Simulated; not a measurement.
# Li2Zn2P2, PBE: a self-consistent calculation at fixed positions

Program: an electronic-structure code (development build), plane waves with its own PAW datasets. The cell is strained, with displaced atoms. It was generated, and needn't be a real material.

## Input

Lengths are in Å, energies in eV and positions fractional. Keys for the starting density, mixing and convergence are left out.

```yaml
crystal:
  lattice:
    - [-2.91006, 0.1206, 3.067225]
    - [2.802973, -0.017662, 2.960138]
    - [-0.138262, 5.893525, 0.102939]
  atoms:
    - { symbol: Li, position: [0.005611, 0.533058, 0.833793] }
    - { symbol: Li, position: [0.570985, 0.964995, 0.2483] }
    - { symbol: Zn, position: [0.987968, 0.454057, 0.276644] }
    - { symbol: Zn, position: [0.439713, 0.003357, 0.724405] }
    - { symbol: P, position: [0.97057, 0.965688, 0.027376] }
    - { symbol: P, position: [0.574374, 0.489015, 0.48946] }
kpoints:
  mp_grid: { grid: [4, 5, 3], shift: [0.0, 0.5, 0.5] }
magnetization:
  spin_polarized: false
scf:
  occupations: { method: fermi_dirac }
  lower_state_search: "off"
hamiltonian:
  pseudopotentials: { kind: paw }
  xc: pbe
basis:
  ecutwfc: 420
```

## Result

- Free energy: -8560.4619 eV per cell, -1426.7437 eV per atom (its zero depends on the PAW datasets)
- Energy extrapolated to zero smearing: -8560.4619 eV per cell
- Valence electrons: 40
- k-points at the start of the run: 31
- Spin: not polarised

Electrons near each atom are the smooth valence density's integral over a sphere (radii in Å: Li 1.40, Zn 1.40, P 1.39). The spheres may overlap, only waves up to 11 Å⁻¹ are summed, and the values aren't ionic charges.

| Atom | Electrons |
|---|---|
| Li 1 | 3.05 |
| Li 2 | 3.21 |
| Zn 3 | 11.50 |
| Zn 4 | 11.11 |
| P 5 | 4.63 |
| P 6 | 4.73 |

Long-wave Fourier components of the smooth valence density, as the integral over the cell of the density times exp(-iG·r), in electrons:

| h k l | d, Å | Re | Im |
|---|---|---|---|
| 0 0 1 | 5.886 | -2.24 | -1.29 |
| 1 0 0 | 4.217 | 1.16 | 0.01 |
| 0 1 0 | 4.071 | 0.36 | -1.56 |
| 1 0 1 | 3.526 | 10.6 | -14.3 |
| 0 1 -1 | 3.365 | 5.70 | -12.1 |
| 1 0 -1 | 3.338 | 0.07 | 13.4 |
| 0 1 1 | 3.331 | 1.29 | 14.7 |
| 1 1 0 | 3.011 | -15.9 | -5.06 |
| 0 0 2 | 2.943 | -15.1 | 1.31 |
| 1 -1 0 | 2.853 | -15.7 | -1.54 |
| 1 1 1 | 2.717 | 1.58 | 2.19 |
| 1 1 -1 | 2.645 | 1.47 | 2.27 |
| 1 -1 1 | 2.616 | 7.61 | 0.70 |
| 1 -1 -1 | 2.521 | -4.10 | 0.56 |

This state isn't known to be the ground state.
